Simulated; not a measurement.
# Ca2Cu4O6, LDA: a self-consistent calculation at fixed positions

Program: an electronic-structure code (development build), plane waves with its own PAW datasets. The cell is strained, with displaced atoms. It was generated, and needn't be a real material.

## Input

Lengths are in Å, energies in eV and positions fractional. Keys for the starting density, mixing and convergence are left out.

```yaml
crystal:
  lattice:
    - [10.129532, 0.065431, 0.070395]
    - [0.027302, 4.13305, 0.104989]
    - [0.024799, 0.08864, 3.459917]
  atoms:
    - { symbol: Ca, position: [0.232477, 0.204425, 0.348809] }
    - { symbol: Ca, position: [0.760667, 0.795803, 0.619782] }
    - { symbol: Cu, position: [0.089063, 0.769678, 0.835115], spin: 1.0 }
    - { symbol: Cu, position: [0.405557, 0.705195, 0.872536], spin: 1.0 }
    - { symbol: Cu, position: [0.59618, 0.276834, 0.143262], spin: 1.0 }
    - { symbol: Cu, position: [0.898351, 0.235768, 0.208426], spin: 1.0 }
    - { symbol: O, position: [0.081716, 0.1992, 0.802549] }
    - { symbol: O, position: [0.417387, 0.251589, 0.858008] }
    - { symbol: O, position: [0.589932, 0.72871, 0.142689] }
    - { symbol: O, position: [0.922256, 0.720099, 0.138499] }
    - { symbol: O, position: [0.272834, 0.740217, 0.555265] }
    - { symbol: O, position: [0.724632, 0.21762, 0.455902] }
kpoints:
  mp_grid: { grid: [2, 4, 5], shift: [0.5, 0.0, 0.5] }
magnetization:
  spin_polarized: true
scf:
  occupations: { method: methfessel_paxton, width: 0.0133 }
hamiltonian:
  pseudopotentials: { kind: paw }
  xc: lda
basis:
  ecutwfc: 420
```

## Result

- Free energy: -33097.7225 eV per cell, -2758.1435 eV per atom (its zero depends on the PAW datasets)
- Energy extrapolated to zero smearing: -33097.7225 eV per cell
- Valence electrons: 132
- k-points at the start of the run: 20
- Spin: collinear
- Total spin moment of the cell: about 0.0 μB

Electrons near each atom are the smooth valence density's integral over a sphere (radii in Å: Ca 1.40, Cu 1.40, O 0.95). The spheres may overlap, only waves up to 11 Å⁻¹ are summed, and the values aren't ionic charges. The spin moments are the program's own, from other spheres that don't overlap.

| Atom | Electrons | Spin moment, μB |
|---|---|---|
| Ca 1 | 8.88 | 0.00 |
| Ca 2 | 9.21 | 0.00 |
| Cu 3 | 19.03 | 0.06 |
| Cu 4 | 19.21 | 0.09 |
| Cu 5 | 19.37 | 0.08 |
| Cu 6 | 18.64 | -0.24 |
| O 7 | 5.63 | -0.03 |
| O 8 | 5.54 | 0.03 |
| O 9 | 5.56 | 0.04 |
| O 10 | 5.58 | -0.07 |
| O 11 | 5.69 | 0.03 |
| O 12 | 5.82 | -0.02 |

Long-wave Fourier components of the smooth valence density, as its integral over the cell times exp(-iG·r), in electrons:

| h k l | d, Å | Re | Im |
|---|---|---|---|
| 1 0 0 | 10.128 | 0.08 | 1.50 |
| 2 0 0 | 5.064 | 9.90 | -0.34 |
| 0 1 0 | 4.129 | 0.91 | -0.28 |
| 1 1 0 | 3.840 | 32.2 | 1.53 |
| 1 -1 0 | 3.807 | -12.2 | -0.49 |
| 0 0 1 | 3.456 | 24.9 | -2.24 |
| 3 0 0 | 3.376 | 2.12 | -1.09 |
| 1 0 1 | 3.285 | 22.5 | -2.16 |
| 1 0 -1 | 3.258 | -36.5 | -2.89 |
| 2 1 0 | 3.220 | -8.83 | -1.90 |
| 2 -1 0 | 3.180 | -1.60 | -5.79 |
| 2 0 1 | 2.873 | 33.1 | 1.35 |
| 2 0 -1 | 2.837 | 28.0 | -2.85 |
| 0 1 1 | 2.719 | -47.8 | 5.82 |

This state isn't known to be the ground state.
